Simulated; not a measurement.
# Re4Ru4Si4, PBEsol: a self-consistent calculation at fixed positions

Program: an electronic-structure code (development build), plane waves with its own PAW datasets. The cell is a known structure type with other elements put in, at an estimated volume. It was generated, and needn't be a real material.

## Input

Lengths are in Å, energies in eV and positions fractional. Keys for the starting density, mixing and convergence are left out.

```yaml
crystal:
  lattice:
    - [6.211374, 0.0, 0.0]
    - [0.0, 3.542287, 0.0]
    - [0.0, 0.0, 7.207745]
  atoms:
    - { symbol: Re, position: [0.021, 0.25, 0.18] }
    - { symbol: Re, position: [0.479, 0.75, 0.68] }
    - { symbol: Re, position: [0.521, 0.25, 0.32] }
    - { symbol: Re, position: [0.979, 0.75, 0.82] }
    - { symbol: Ru, position: [0.142, 0.25, 0.561] }
    - { symbol: Ru, position: [0.358, 0.75, 0.061] }
    - { symbol: Ru, position: [0.642, 0.25, 0.939] }
    - { symbol: Ru, position: [0.858, 0.75, 0.439] }
    - { symbol: Si, position: [0.765, 0.25, 0.623] }
    - { symbol: Si, position: [0.735, 0.75, 0.123] }
    - { symbol: Si, position: [0.265, 0.25, 0.877] }
    - { symbol: Si, position: [0.235, 0.75, 0.377] }
kpoints:
  mp_grid: { grid: [3, 5, 3], shift: [0.5, 0.5, 0.0] }
magnetization:
  spin_polarized: false
scf:
  occupations: { method: fermi_dirac }
  lower_state_search: "off"
hamiltonian:
  pseudopotentials: { kind: paw }
  xc: pbesol
basis:
  ecutwfc: 420
```

## Result

- Free energy: -68702.5649 eV per cell, -5725.2137 eV per atom (its zero depends on the PAW datasets)
- Energy extrapolated to zero smearing: -68702.3814 eV per cell
- Valence electrons: 140
- k-points at the start of the run: 12
- Spin: not polarised

Electrons near each atom are the smooth valence density's integral over a sphere (radii in Å: Re 1.40, Ru 1.40, Si 1.40). The spheres may overlap, only waves up to 11 Å⁻¹ are summed, and the values aren't ionic charges.

| Atom | Electrons |
|---|---|
| Re 1 | 13.69 |
| Re 2 | 13.69 |
| Re 3 | 13.69 |
| Re 4 | 13.69 |
| Ru 5 | 15.85 |
| Ru 6 | 15.85 |
| Ru 7 | 15.85 |
| Ru 8 | 15.85 |
| Si 9 | 4.55 |
| Si 10 | 4.55 |
| Si 11 | 4.55 |
| Si 12 | 4.55 |

Long-wave Fourier components of the smooth valence density, as its integral over the cell times exp(-iG·r), in electrons:

| h k l | d, Å | Re | Im |
|---|---|---|---|
| 1 0 1 | 4.705 | -11.2 | 0.00 |
| 1 0 -1 | 4.705 | -11.2 | 0.00 |
| 0 0 2 | 3.604 | 7.71 | 0.00 |
| 0 1 1 | 3.179 | -12.7 | 0.00 |
| 0 1 -1 | 3.179 | 12.7 | 0.00 |
| 1 0 2 | 3.117 | -20.3 | 0.00 |
| 1 0 -2 | 3.117 | 20.3 | 0.00 |
| 2 0 0 | 3.106 | 19.6 | 0.00 |
| 2 0 1 | 2.852 | 5.71 | 0.00 |
| 2 0 -1 | 2.852 | -5.71 | 0.00 |
| 1 1 1 | 2.830 | 22.0 | 0.00 |
| 1 1 -1 | 2.830 | 22.0 | 0.00 |
| 1 -1 1 | 2.830 | -22.0 | 0.00 |
| 1 -1 -1 | 2.830 | -22.0 | 0.00 |

This state isn't known to be the ground state.
